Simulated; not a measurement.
# LaSi3B, PBE: a self-consistent calculation at fixed positions

Program: an electronic-structure code (development build), plane waves with its own PAW datasets. The cell is a known structure type with other elements put in, at an estimated volume. It was generated, and needn't be a real material.

## Input

Lengths are in Å, energies in eV and positions fractional. Keys for the starting density, mixing and convergence are left out.

```yaml
crystal:
  lattice:
    - [4.324016, 0.0, 0.0]
    - [0.0, 4.324016, 0.0]
    - [0.0, 0.0, 4.324016]
  atoms:
    - { symbol: La, position: [0.0, 0.0, 0.0] }
    - { symbol: Si, position: [0.0, 0.5, 0.5] }
    - { symbol: Si, position: [0.5, 0.0, 0.5] }
    - { symbol: Si, position: [0.5, 0.5, 0.0] }
    - { symbol: B, position: [0.5, 0.5, 0.5] }
kpoints:
  mp_grid: { grid: [4, 4, 4], shift: [0.0, 0.0, 0.0] }
magnetization:
  spin_polarized: false
scf:
  occupations: { method: fermi_dirac }
  lower_state_search: "off"
hamiltonian:
  pseudopotentials: { kind: paw }
  xc: pbe
basis:
  ecutwfc: 420
```

## Result

- Free energy: -8312.0224 eV per cell, -1662.4045 eV per atom (its zero depends on the PAW datasets)
- Energy extrapolated to zero smearing: -8311.9831 eV per cell
- Valence electrons: 26
- k-points at the start of the run: 10
- Spin: not polarised

Electrons near each atom are the smooth valence density's integral over a sphere (radii in Å: La 1.40, Si 1.40, B 1.15). The spheres may overlap, only waves up to 11 Å⁻¹ are summed, and the values aren't ionic charges.

| Atom | Electrons |
|---|---|
| La 1 | 8.42 |
| Si 2 | 3.42 |
| Si 3 | 3.42 |
| Si 4 | 3.42 |
| B 5 | 2.97 |

Long-wave Fourier components of the smooth valence density, as its integral over the cell times exp(-iG·r), in electrons:

| h k l | d, Å | Re | Im |
|---|---|---|---|
| 0 0 1 | 4.324 | 2.30 | 0.00 |
| 0 1 0 | 4.324 | 2.30 | 0.00 |
| 1 0 0 | 4.324 | 2.30 | 0.00 |
| 0 1 1 | 3.058 | 4.41 | 0.00 |
| 0 1 -1 | 3.058 | 4.41 | 0.00 |
| 1 0 1 | 3.058 | 4.41 | 0.00 |
| 1 0 -1 | 3.058 | 4.41 | 0.00 |
| 1 1 0 | 3.058 | 4.41 | 0.00 |
| 1 -1 0 | 3.058 | 4.41 | 0.00 |
| 1 1 1 | 2.497 | 3.28 | 0.00 |
| 1 1 -1 | 2.497 | 3.28 | 0.00 |
| 1 -1 1 | 2.497 | 3.28 | 0.00 |
| 1 -1 -1 | 2.497 | 3.28 | 0.00 |
| 0 0 2 | 2.162 | 2.94 | 0.00 |

This state isn't known to be the ground state.
